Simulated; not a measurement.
# ZnDyAg4, PBE: a self-consistent calculation at fixed positions

Program: an electronic-structure code (development build), plane waves with its own PAW datasets. The cell is a crystal's, with a point defect. It was generated, and needn't be a real material.

## Input

Lengths are in Å, energies in eV and positions fractional. Keys for the starting density, mixing and convergence are left out.

```yaml
crystal:
  lattice:
    - [0.030203, 7.458611, 0.100814]
    - [3.561088, 0.015102, 0.086414]
    - [1.680305, 1.809328, -4.440198]
  atoms:
    - { symbol: Zn, position: [0.011923, 0.046509, 0.01615] }
    - { symbol: Dy, position: [0.565591, 0.019924, 0.993478] }
    - { symbol: Ag, position: [0.154256, 0.273072, 0.348421] }
    - { symbol: Ag, position: [0.654568, 0.333358, 0.360902] }
    - { symbol: Ag, position: [0.305647, 0.694672, 0.614395] }
    - { symbol: Ag, position: [0.823858, 0.663828, 0.660831] }
kpoints:
  mp_grid: { grid: [3, 5, 4], shift: [0.0, 0.0, 0.5] }
magnetization:
  spin_polarized: false
scf:
  occupations: { method: fermi_dirac }
  lower_state_search: "off"
hamiltonian:
  pseudopotentials: { kind: paw }
  xc: pbe
basis:
  ecutwfc: 420
```

## Result

- Free energy: -44282.2183 eV per cell, -7380.3697 eV per atom (its zero depends on the PAW datasets)
- Energy extrapolated to zero smearing: -44281.7937 eV per cell
- Valence electrons: 108
- k-points at the start of the run: 30
- Spin: not polarised

Electrons near each atom are the smooth valence density's integral over a sphere (radii in Å: Zn 1.40, Dy 1.40, Ag 1.40). The spheres may overlap, only waves up to 11 Å⁻¹ are summed, and the values aren't ionic charges.

| Atom | Electrons |
|---|---|
| Zn 1 | 11.03 |
| Dy 2 | 18.08 |
| Ag 3 | 18.10 |
| Ag 4 | 18.17 |
| Ag 5 | 18.06 |
| Ag 6 | 18.17 |

Long-wave Fourier components of the smooth valence density, as its integral over the cell times exp(-iG·r), in electrons:

| h k l | d, Å | Re | Im |
|---|---|---|---|
| 1 0 0 | 6.957 | -3.57 | 5.59 |
| 1 0 1 | 4.616 | -6.84 | 8.88 |
| 0 0 1 | 4.503 | -13.4 | -1.57 |
| 2 0 0 | 3.478 | -10.6 | -17.5 |
| 2 0 1 | 3.412 | 1.39 | -14.9 |
| 0 1 0 | 3.365 | 1.67 | -5.09 |
| 1 0 -1 | 3.279 | -0.02 | 6.93 |
| 0 1 1 | 3.256 | -3.67 | -7.11 |
| 1 -1 0 | 3.170 | -3.19 | 0.02 |
| 1 1 1 | 3.140 | -11.3 | 2.73 |
| 1 1 0 | 2.905 | -1.68 | -2.17 |
| 1 -1 -1 | 2.789 | -3.86 | 11.9 |
| 2 1 1 | 2.583 | 55.5 | -1.08 |
| 2 -1 0 | 2.565 | 58.4 | -0.24 |

This state isn't known to be the ground state.
